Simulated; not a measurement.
# Li4Cu2Ge2, LDA with spin-orbit coupling: a self-consistent calculation at fixed positions

Program: an electronic-structure code (development build), plane waves with its own PAW datasets. The cell is a crystal's, with a point defect. It was generated, and needn't be a real material.

## Input

Lengths are in Å, energies in eV and positions fractional. Keys for the starting density, mixing and convergence are left out.

```yaml
crystal:
  lattice:
    - [-2.983953, 6.00405, 2.915181]
    - [3.059079, 0.0008, 2.988707]
    - [3.031182, 3.011291, 0.028697]
  atoms:
    - { symbol: Li, position: [0.254805, 0.746074, 0.486467] }
    - { symbol: Li, position: [0.744287, 0.246968, 0.511307] }
    - { symbol: Cu, position: [0.997308, 0.001074, 0.010867] }
    - { symbol: Ge, position: [0.49765, 0.507265, 0.004762] }
    - { symbol: Ge, position: [0.365348, 0.138853, 0.769397] }
    - { symbol: Cu, position: [0.866259, 0.603236, 0.769625] }
    - { symbol: Li, position: [0.133048, 0.378614, 0.245804] }
    - { symbol: Li, position: [0.625944, 0.898266, 0.23741] }
kpoints:
  mp_grid: { grid: [3, 5, 5], shift: [0.0, 0.5, 0.5] }
magnetization:
  noncollinear: true
  spin_orbit: true
scf:
  occupations: { method: fermi_dirac, width: 0.1196 }
hamiltonian:
  pseudopotentials: { kind: paw_fr }
  xc: lda
basis:
  ecutwfc: 420
```

## Result

- Free energy: -22351.4164 eV per cell, -2793.9270 eV per atom (its zero depends on the PAW datasets)
- Energy extrapolated to zero smearing: -22351.3448 eV per cell
- Valence electrons: 78
- k-points at the start of the run: 38
- Spin: spinor wavefunctions, with every site's spin moment under 0.01 μB

Electrons near each atom are the smooth valence density's integral over a sphere (radii in Å: Li 1.40, Cu 1.40, Ge 1.40). The spheres may overlap, only waves up to 11 Å⁻¹ are summed, and the values aren't ionic charges.

| Atom | Electrons |
|---|---|
| Li 1 | 3.01 |
| Li 2 | 2.95 |
| Cu 3 | 18.58 |
| Ge 4 | 13.18 |
| Ge 5 | 13.18 |
| Cu 6 | 18.57 |
| Li 7 | 2.97 |
| Li 8 | 3.02 |

Long-wave Fourier components of the smooth valence density, as the integral over the cell of the density times exp(-iG·r), in electrons:

| h k l | d, Å | Re | Im |
|---|---|---|---|
| 1 0 0 | 6.854 | 8.36 | 3.81 |
| 0 1 1 | 3.664 | 3.26 | -5.91 |
| 1 0 1 | 3.621 | 1.42 | 3.32 |
| 0 1 0 | 3.600 | -0.47 | 1.47 |
| 1 1 1 | 3.485 | 21.7 | -23.5 |
| 1 -1 0 | 3.484 | 22.0 | -20.7 |
| 0 0 1 | 3.441 | 25.2 | 20.2 |
| 2 0 0 | 3.427 | 18.6 | 22.5 |
| 1 -1 -1 | 3.026 | 0.24 | -1.08 |
| 2 0 1 | 3.006 | 0.00 | -0.20 |
| 1 1 0 | 2.955 | 0.29 | -2.12 |
| 2 -1 0 | 2.771 | 7.19 | -5.51 |
| 2 1 1 | 2.745 | 9.78 | -1.68 |
| 1 0 -1 | 2.719 | 8.95 | -1.96 |

This state isn't known to be the ground state.
